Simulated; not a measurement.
# Ge2W, r2SCAN: a self-consistent calculation at fixed positions

Program: an electronic-structure code (development build), plane waves with its own PAW datasets. The cell is a known structure type with other elements put in, then strained and with its atoms displaced. It was generated, and needn't be a real material.

## Input

Lengths are in Å, energies in eV and positions fractional. Keys for the starting density, mixing and convergence are left out.

```yaml
crystal:
  lattice:
    - [-0.059535, 3.402531, -0.088657]
    - [3.402164, -0.059535, -0.063235]
    - [1.748345, 1.779497, -4.241757]
  atoms:
    - { symbol: Ge, position: [0.359781, 0.345658, 0.309183] }
    - { symbol: Ge, position: [0.637145, 0.634674, 0.716782] }
    - { symbol: W, position: [0.02631, 0.004883, 0.010067] }
kpoints:
  mp_grid: { grid: [6, 6, 4], shift: [0.0, 0.5, 0.0] }
magnetization:
  spin_polarized: false
scf:
  occupations: { method: fermi_dirac }
  lower_state_search: "off"
hamiltonian:
  pseudopotentials: { kind: paw }
  xc: r2scan
basis:
  ecutwfc: 500
```

## Result

- Free energy: -19002.2251 eV per cell, -6334.0750 eV per atom (its zero depends on the PAW datasets)
- Energy extrapolated to zero smearing: -19002.2155 eV per cell
- Valence electrons: 42
- k-points at the start of the run: 72
- Spin: not polarised

Electrons near each atom are the smooth valence density's integral over a sphere (radii in Å: Ge 1.40, W 1.40). The spheres may overlap, only waves up to 11 Å⁻¹ are summed, and the values aren't ionic charges.

| Atom | Electrons |
|---|---|
| Ge 1 | 13.16 |
| Ge 2 | 13.21 |
| W 3 | 12.46 |

Long-wave Fourier components of the smooth valence density, as its integral over the cell times exp(-iG·r), in electrons:

| h k l | d, Å | Re | Im |
|---|---|---|---|
| 0 0 1 | 4.159 | 3.34 | -0.09 |
| 1 0 1 | 3.205 | -3.26 | -1.04 |
| 0 1 1 | 3.189 | -3.73 | -0.53 |
| 0 1 0 | 3.105 | -4.47 | -1.00 |
| 1 0 0 | 3.088 | -5.17 | -1.40 |
| 1 -1 0 | 2.448 | 22.5 | -1.64 |
| 1 1 1 | 2.360 | 21.5 | -1.52 |
| 1 0 2 | 2.206 | 19.4 | -3.65 |
| 0 1 2 | 2.190 | 19.3 | -2.22 |
| 1 -1 1 | 2.119 | -0.56 | -0.20 |
| 1 1 2 | 2.111 | -1.41 | -0.86 |
| 0 1 -1 | 2.109 | 18.2 | 2.16 |
| 1 -1 -1 | 2.100 | 0.48 | -0.42 |
| 1 0 -1 | 2.095 | 17.9 | 0.84 |

This state isn't known to be the ground state.
